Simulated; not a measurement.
# Si16C15, r2SCAN: a self-consistent calculation at fixed positions

Program: an electronic-structure code (development build), plane waves with its own PAW datasets. The cell is a slab in vacuum. It was generated, and needn't be a real material.

## Input

Lengths are in Å, energies in eV and positions fractional. Keys for the starting density, mixing and convergence are left out.

```yaml
crystal:
  lattice:
    - [12.35174727, 0.0, 0.0]
    - [-6.17587363, 10.69692692, 0.0]
    - [0.0, 0.0, 12.0]
  atoms:
    - { symbol: Si, position: [0.0, 0.0, 0.5], spin: 0.3333 }
    - { symbol: Si, position: [0.0, 0.25, 0.5] }
    - { symbol: Si, position: [0.0, 0.5, 0.5] }
    - { symbol: Si, position: [0.0, 0.75, 0.5] }
    - { symbol: Si, position: [0.25, 0.0, 0.5] }
    - { symbol: Si, position: [0.25, 0.25, 0.5] }
    - { symbol: Si, position: [0.25, 0.5, 0.5] }
    - { symbol: Si, position: [0.25, 0.75, 0.5] }
    - { symbol: Si, position: [0.5, 0.0, 0.5] }
    - { symbol: Si, position: [0.5, 0.25, 0.5] }
    - { symbol: Si, position: [0.5, 0.5, 0.5] }
    - { symbol: Si, position: [0.5, 0.75, 0.5] }
    - { symbol: Si, position: [0.75, 0.0, 0.5], spin: 0.3333 }
    - { symbol: Si, position: [0.75, 0.25, 0.5] }
    - { symbol: Si, position: [0.75, 0.5, 0.5] }
    - { symbol: Si, position: [0.75, 0.75, 0.5], spin: 0.3333 }
    - { symbol: C, position: [0.083333333, 0.166666667, 0.5] }
    - { symbol: C, position: [0.083333333, 0.416666667, 0.5] }
    - { symbol: C, position: [0.083333333, 0.666666667, 0.5] }
    - { symbol: C, position: [0.083333333, 0.916666667, 0.5] }
    - { symbol: C, position: [0.333333333, 0.166666667, 0.5] }
    - { symbol: C, position: [0.333333333, 0.416666667, 0.5] }
    - { symbol: C, position: [0.333333333, 0.666666667, 0.5] }
    - { symbol: C, position: [0.333333333, 0.916666667, 0.5] }
    - { symbol: C, position: [0.583333333, 0.166666667, 0.5] }
    - { symbol: C, position: [0.583333333, 0.416666667, 0.5] }
    - { symbol: C, position: [0.583333333, 0.666666667, 0.5] }
    - { symbol: C, position: [0.583333333, 0.916666667, 0.5] }
    - { symbol: C, position: [0.833333333, 0.166666667, 0.5] }
    - { symbol: C, position: [0.833333333, 0.416666667, 0.5] }
    - { symbol: C, position: [0.833333333, 0.666666667, 0.5] }
kpoints:
  mp_grid: { grid: [2, 2, 1], shift: [0.0, 0.0, 0.0] }
magnetization:
  spin_polarized: true
scf:
  occupations: { method: fermi_dirac }
hamiltonian:
  pseudopotentials: { kind: paw }
  xc: r2scan
basis:
  ecutwfc: 500
total_charge: 3
```

## Result

- Free energy: -13979.4553 eV per cell, -450.9502 eV per atom (its zero depends on the PAW datasets)
- Energy extrapolated to zero smearing: -13979.3581 eV per cell
- Valence electrons: 121
- k-points at the start of the run: 2
- Spin: collinear, with every site's spin moment under 0.01 μB

Electrons near each atom are the smooth valence density's integral over a sphere (radii in Å: Si 1.40, C 1.06). The spheres may overlap, only waves up to 11 Å⁻¹ are summed, and the values aren't ionic charges.

| Atom | Electrons |
|---|---|
| Si 1 | 3.72 |
| Si 2 | 4.38 |
| Si 3 | 4.38 |
| Si 4 | 4.38 |
| Si 5 | 4.36 |
| Si 6 | 4.36 |
| Si 7 | 4.38 |
| Si 8 | 4.38 |
| Si 9 | 4.36 |
| Si 10 | 4.37 |
| Si 11 | 4.36 |
| Si 12 | 4.38 |
| Si 13 | 3.72 |
| Si 14 | 4.36 |
| Si 15 | 4.36 |
| Si 16 | 3.72 |
| C 17 | 4.19 |
| C 18 | 4.21 |
| C 19 | 4.21 |
| C 20 | 4.19 |
| C 21 | 4.21 |
| C 22 | 4.21 |
| C 23 | 4.21 |
| C 24 | 4.21 |
| C 25 | 4.21 |
| C 26 | 4.21 |
| C 27 | 4.19 |
| C 28 | 4.19 |
| C 29 | 4.19 |
| C 30 | 4.21 |
| C 31 | 4.19 |

Long-wave Fourier components of the smooth valence density, as its integral over the cell times exp(-iG·r), in electrons:

| h k l | d, Å | Re | Im |
|---|---|---|---|
| 0 0 1 | 12.000 | -115 | 0.00 |
| 0 1 0 | 10.697 | -3.55 | -2.06 |
| 1 0 0 | 10.697 | -2.06 | -3.55 |
| 1 -1 0 | 10.697 | -3.55 | -2.06 |
| 0 1 1 | 7.985 | 3.43 | 1.99 |
| 0 1 -1 | 7.985 | 3.43 | 1.99 |
| 1 0 1 | 7.985 | 1.99 | 3.43 |
| 1 0 -1 | 7.985 | 1.99 | 3.43 |
| 1 -1 1 | 7.985 | 3.43 | 1.99 |
| 1 -1 -1 | 7.985 | 3.43 | 1.99 |
| 1 1 0 | 6.176 | 0.00 | -3.74 |
| 1 -2 0 | 6.176 | -3.74 | 0.00 |
| 2 -1 0 | 6.176 | 0.00 | -3.74 |
| 0 0 2 | 6.000 | 97.9 | 0.00 |

This state isn't known to be the ground state.
